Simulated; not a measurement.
# As8Rh4, a composed functional: a self-consistent calculation at fixed positions

Program: an electronic-structure code (development build), plane waves with its own PAW datasets. The cell is a known structure type with other elements put in, at an estimated volume. It was generated, and needn't be a real material.

## Input

Lengths are in Å, energies in eV and positions fractional. Keys for the starting density, mixing and convergence are left out.

```yaml
crystal:
  lattice:
    - [6.123066, 0.0, 0.0]
    - [0.0, 6.071235, 0.0]
    - [-2.792068, 0.0, 5.522338]
  atoms:
    - { symbol: As, position: [0.16, 0.633, 0.373] }
    - { symbol: As, position: [0.84, 0.133, 0.127] }
    - { symbol: As, position: [0.84, 0.367, 0.627] }
    - { symbol: As, position: [0.16, 0.867, 0.873] }
    - { symbol: As, position: [0.35, 0.36, 0.173] }
    - { symbol: As, position: [0.65, 0.86, 0.327] }
    - { symbol: As, position: [0.65, 0.64, 0.827] }
    - { symbol: As, position: [0.35, 0.14, 0.673] }
    - { symbol: Rh, position: [0.277, 0.0, 0.288] }
    - { symbol: Rh, position: [0.723, 0.5, 0.212] }
    - { symbol: Rh, position: [0.723, 0.0, 0.712] }
    - { symbol: Rh, position: [0.277, 0.5, 0.788] }
kpoints:
  mp_grid: { grid: [4, 3, 3], shift: [0.0, 0.0, 0.0] }
magnetization:
  spin_polarized: false
scf:
  occupations: { method: cold, width: 0.0488 }
  lower_state_search: "off"
hamiltonian:
  pseudopotentials: { kind: paw }
  xc: { exchange: b88, correlation: lda }
basis:
  ecutwfc: 420
```

## Result

- Free energy: -65113.6729 eV per cell, -5426.1394 eV per atom (its zero depends on the PAW datasets)
- Energy extrapolated to zero smearing: -65113.6729 eV per cell
- Valence electrons: 188
- k-points at the start of the run: 14
- Spin: not polarised

Electrons near each atom are the smooth valence density's integral over a sphere (radii in Å: As 1.40, Rh 1.40). The spheres may overlap, only waves up to 11 Å⁻¹ are summed, and the values aren't ionic charges.

| Atom | Electrons |
|---|---|
| As 1 | 14.19 |
| As 2 | 14.19 |
| As 3 | 14.19 |
| As 4 | 14.19 |
| As 5 | 14.38 |
| As 6 | 14.38 |
| As 7 | 14.38 |
| As 8 | 14.38 |
| Rh 9 | 16.75 |
| Rh 10 | 16.75 |
| Rh 11 | 16.75 |
| Rh 12 | 16.75 |

Long-wave Fourier components of the smooth valence density, as its integral over the cell times exp(-iG·r), in electrons:

| h k l | d, Å | Re | Im |
|---|---|---|---|
| 1 0 0 | 5.464 | -12.6 | 0.00 |
| 0 1 1 | 4.085 | -4.27 | 0.00 |
| 0 1 -1 | 4.085 | -4.27 | 0.00 |
| 1 1 0 | 4.061 | 0.18 | 0.00 |
| 1 -1 0 | 4.061 | -0.18 | 0.00 |
| 1 1 -1 | 3.968 | 31.2 | 0.00 |
| 1 -1 -1 | 3.968 | 31.2 | 0.00 |
| 1 0 -2 | 3.088 | -7.57 | 0.00 |
| 0 2 0 | 3.036 | 31.9 | 0.00 |
| 1 1 1 | 2.848 | 12.3 | 0.00 |
| 1 -1 1 | 2.848 | 12.3 | 0.00 |
| 0 0 2 | 2.761 | -58.2 | 0.00 |
| 1 1 -2 | 2.753 | 13.7 | 0.00 |
| 1 -1 -2 | 2.753 | -13.7 | 0.00 |

This state isn't known to be the ground state.
